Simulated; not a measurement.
# FeKS2O8, r2SCAN +U: a self-consistent calculation at fixed positions

Program: an electronic-structure code (development build), plane waves with its own PAW datasets. The cell is strained, with displaced atoms. It was generated, and needn't be a real material.

## Input

Lengths are in Å, energies in eV and positions fractional. Keys for the starting density, mixing and convergence are left out.

```yaml
crystal:
  lattice:
    - [4.050189, 2.517094, 0.040361]
    - [4.122845, -2.631806, 0.036406]
    - [0.595013, -0.015383, -7.997622]
  atoms:
    - { symbol: Fe, position: [0.001655, 0.002282, 0.990118] }
    - { symbol: K, position: [0.013464, 0.99752, 0.492727] }
    - { symbol: S, position: [0.365162, 0.375779, 0.796909] }
    - { symbol: S, position: [0.618465, 0.640005, 0.199901] }
    - { symbol: O, position: [0.233739, 0.243116, 0.93604] }
    - { symbol: O, position: [0.753711, 0.768568, 0.072958] }
    - { symbol: O, position: [0.316676, 0.307563, 0.632951] }
    - { symbol: O, position: [0.688485, 0.683508, 0.371811] }
    - { symbol: O, position: [0.716683, 0.2452, 0.827911] }
    - { symbol: O, position: [0.740637, 0.293092, 0.182581] }
    - { symbol: O, position: [0.303577, 0.761904, 0.18094] }
    - { symbol: O, position: [0.236952, 0.714539, 0.815576] }
kpoints:
  mp_grid: { grid: [4, 4, 3], shift: [0.0, 0.5, 0.0] }
magnetization:
  spin_polarized: false
scf:
  occupations: { method: cold, width: 0.2334 }
  lower_state_search: "off"
hamiltonian:
  pseudopotentials: { kind: paw }
  xc: r2scan
  hubbard:
    projectors: all-electron-ortho-atomic
    sites:
      - { species: Fe, l: d, u_eff: 2.16 }
      - { species: O, l: p, u_eff: 6.93 }
basis:
  ecutwfc: 500
```

## Result

- Free energy: -12362.8343 eV per cell, -1030.2362 eV per atom (its zero depends on the PAW datasets)
- Energy extrapolated to zero smearing: -12362.8216 eV per cell
- Valence electrons: 85
- k-points at the start of the run: 24
- Spin: not polarised

Electrons near each atom are the smooth valence density's integral over a sphere (radii in Å: Fe 1.40, K 1.40, S 1.32, O 0.95). The spheres may overlap, only waves up to 11 Å⁻¹ are summed, and the values aren't ionic charges.

| Atom | Electrons |
|---|---|
| Fe 1 | 15.74 |
| K 2 | 7.80 |
| S 3 | 9.65 |
| S 4 | 10.49 |
| O 5 | 6.01 |
| O 6 | 6.10 |
| O 7 | 6.03 |
| O 8 | 5.98 |
| O 9 | 5.98 |
| O 10 | 5.92 |
| O 11 | 6.20 |
| O 12 | 5.99 |

Eigenvalues of the Hubbard occupation matrices (for one spin):

- Fe 1 3d: 0.18 0.20 0.60 0.99 1.00
- O 5 2p: 0.72 0.91 0.93
- O 6 2p: 0.75 0.91 0.92
- O 7 2p: 0.74 0.89 0.90
- O 8 2p: 0.73 0.91 0.91
- O 9 2p: 0.71 0.92 0.92
- O 10 2p: 0.72 0.90 0.92
- O 11 2p: 0.78 0.90 0.90
- O 12 2p: 0.72 0.91 0.92

Long-wave Fourier components of the smooth valence density, as its integral over the cell times exp(-iG·r), in electrons:

| h k l | d, Å | Re | Im |
|---|---|---|---|
| 0 0 1 | 8.003 | 22.3 | 0.20 |
| 0 1 0 | 4.409 | 9.66 | 0.07 |
| 1 0 0 | 4.299 | 8.42 | -0.54 |
| 1 1 0 | 4.077 | 20.8 | -1.29 |
| 0 0 2 | 4.001 | 6.44 | 1.94 |
| 0 1 1 | 3.923 | 23.4 | -0.38 |
| 1 0 1 | 3.839 | 23.0 | 2.47 |
| 0 1 -1 | 3.803 | -7.68 | -0.95 |
| 1 0 -1 | 3.737 | -8.29 | -1.47 |
| 1 1 1 | 3.732 | -5.22 | 0.69 |
| 1 1 -1 | 3.541 | 24.8 | -0.58 |
| 0 1 2 | 3.018 | 21.2 | 0.50 |
| 1 0 2 | 2.978 | 20.2 | 3.08 |
| 1 1 2 | 2.953 | 0.93 | 1.89 |

This state isn't known to be the ground state.
